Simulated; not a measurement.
# Se7VAs2K, a composed functional: a self-consistent calculation at fixed positions

Program: an electronic-structure code (development build), plane waves with its own PAW datasets. The cell is a known structure type with other elements put in, at an estimated volume. It was generated, and needn't be a real material.

## Input

Lengths are in Å, energies in eV and positions fractional. Keys for the starting density, mixing and convergence are left out.

```yaml
crystal:
  lattice:
    - [4.571248, 5.116893, 0.0]
    - [4.571248, -5.116893, 0.0]
    - [1.015396, 0.0, -6.690309]
  atoms:
    - { symbol: Se, position: [0.68501, 0.63181, 0.2895] }
    - { symbol: Se, position: [0.36819, 0.31499, 0.7105] }
    - { symbol: Se, position: [0.014, 0.986, 0.0] }
    - { symbol: Se, position: [0.8589, 0.5259, 0.8233] }
    - { symbol: Se, position: [0.4741, 0.1411, 0.1767] }
    - { symbol: Se, position: [0.181, 0.5426, 0.2334] }
    - { symbol: Se, position: [0.4574, 0.819, 0.7666] }
    - { symbol: V, position: [0.5, 0.5, 0.0] }
    - { symbol: As, position: [0.94832, 0.65352, 0.0836] }
    - { symbol: As, position: [0.34648, 0.05168, 0.9164] }
    - { symbol: K, position: [0.893, 0.107, 0.5] }
kpoints:
  mp_grid: { grid: [3, 3, 3], shift: [0.0, 0.0, 0.5] }
magnetization:
  spin_polarized: false
scf:
  occupations: { method: methfessel_paxton, width: 0.0304 }
  lower_state_search: "off"
hamiltonian:
  pseudopotentials: { kind: paw }
  xc: { exchange: r2scan, correlation: pbesol }
basis:
  ecutwfc: 500
```

## Result

- Free energy: -52597.8748 eV per cell, -4781.6250 eV per atom (its zero depends on the PAW datasets)
- Energy extrapolated to zero smearing: -52597.8744 eV per cell
- Valence electrons: 164
- k-points at the start of the run: 10
- Spin: not polarised

Electrons near each atom are the smooth valence density's integral over a sphere (radii in Å: Se 1.40, V 1.40, As 1.40, K 1.40). The spheres may overlap, only waves up to 11 Å⁻¹ are summed, and the values aren't ionic charges.

| Atom | Electrons |
|---|---|
| Se 1 | 15.24 |
| Se 2 | 15.24 |
| Se 3 | 15.26 |
| Se 4 | 15.23 |
| Se 5 | 15.23 |
| Se 6 | 15.26 |
| Se 7 | 15.26 |
| V 8 | 11.92 |
| As 9 | 14.95 |
| As 10 | 14.95 |
| K 11 | 7.80 |

Long-wave Fourier components of the smooth valence density, as its integral over the cell times exp(-iG·r), in electrons:

| h k l | d, Å | Re | Im |
|---|---|---|---|
| 0 1 0 | 6.775 | -14.9 | 8.88 |
| 1 0 0 | 6.775 | -14.9 | -8.88 |
| 0 0 1 | 6.690 | 50.9 | 0.00 |
| 1 -1 0 | 5.117 | 13.3 | -31.8 |
| 0 1 1 | 5.053 | 11.2 | 21.7 |
| 1 0 1 | 5.053 | 11.2 | -21.7 |
| 1 1 0 | 4.519 | -24.6 | 0.00 |
| 0 1 -1 | 4.513 | -6.24 | -2.80 |
| 1 0 -1 | 4.513 | -6.24 | 2.80 |
| 1 -1 1 | 4.064 | 2.21 | -33.3 |
| 1 -1 -1 | 4.064 | 2.21 | -33.3 |
| 1 1 1 | 4.037 | 18.3 | 0.00 |
| 1 1 -1 | 3.509 | -28.4 | 0.00 |
| 0 2 0 | 3.387 | 28.6 | -35.0 |

This state isn't known to be the ground state.
